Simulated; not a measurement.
# Cr2S4, a composed functional: a self-consistent calculation at fixed positions

Program: an electronic-structure code (development build), plane waves with its own PAW datasets. The cell is a known structure type with other elements put in, at an estimated volume. It was generated, and needn't be a real material.

## Input

Lengths are in Å, energies in eV and positions fractional. Keys for the starting density, mixing and convergence are left out.

```yaml
crystal:
  lattice:
    - [4.595834, 0.0, 0.0]
    - [0.0, 5.545714, 0.0]
    - [0.0, 0.0, 3.437974]
  atoms:
    - { symbol: Cr, position: [0.0, 0.0, 0.0] }
    - { symbol: Cr, position: [0.5, 0.5, 0.5] }
    - { symbol: S, position: [0.2148, 0.3692, 0.0] }
    - { symbol: S, position: [0.7852, 0.6308, 0.0] }
    - { symbol: S, position: [0.7148, 0.1308, 0.5] }
    - { symbol: S, position: [0.2852, 0.8692, 0.5] }
kpoints:
  mp_grid: { grid: [2, 2, 3], shift: [0, 0, 0] }
magnetization:
  spin_polarized: false
scf:
  occupations: { method: cold, width: 0.0562 }
hamiltonian:
  pseudopotentials: { kind: paw }
  xc:
    exchange: pbe
    correlation: pbe
    exx: { coeff: 0.156, omega: 0.255 }
basis:
  ecutwfc: 420
```

## Result

The hybrid ran on the mesh above. Its free energy and density were then corrected to a 4×3×5 mesh, by adding the change that a PBE run showed between the two meshes.

- Free energy: -10364.1144 eV per cell, -1727.3524 eV per atom (its zero depends on the PAW datasets)
- Valence electrons: 52
- k-points at the start of the run: 8
- Spin: not polarised

Electrons near each atom are the smooth valence density's integral over a sphere (radii in Å: Cr 1.40, S 1.32). The spheres may overlap, only waves up to 11 Å⁻¹ are summed, and the values aren't ionic charges.

| Atom | Electrons |
|---|---|
| Cr 1 | 14.07 |
| Cr 2 | 14.07 |
| S 3 | 5.53 |
| S 4 | 5.53 |
| S 5 | 5.53 |
| S 6 | 5.53 |

Long-wave Fourier components of the smooth valence density, as the integral over the cell of the density times exp(-iG·r), in electrons:

| h k l | d, Å | Re | Im |
|---|---|---|---|
| 1 1 0 | 3.539 | 18.7 | 0.00 |
| 1 -1 0 | 3.539 | 18.7 | 0.00 |
| 0 1 1 | 2.922 | 11.8 | 0.00 |
| 0 1 -1 | 2.922 | 11.8 | 0.00 |
| 0 2 0 | 2.773 | 16.9 | 0.00 |
| 1 0 1 | 2.753 | 19.6 | 0.00 |
| 1 0 -1 | 2.753 | 19.6 | 0.00 |
| 1 1 1 | 2.466 | -4.85 | 0.00 |
| 1 1 -1 | 2.466 | -4.85 | 0.00 |
| 1 -1 1 | 2.466 | 4.85 | 0.00 |
| 1 -1 -1 | 2.466 | 4.85 | 0.00 |
| 1 2 0 | 2.374 | 5.90 | 0.00 |
| 1 -2 0 | 2.374 | -5.90 | 0.00 |
| 2 0 0 | 2.298 | 9.90 | 0.00 |

A later search on this cell and these settings reached a state 14 meV per atom lower, so the state above isn't the ground state. Spin polarisation was switched off, and a magnetic state may lie much lower.
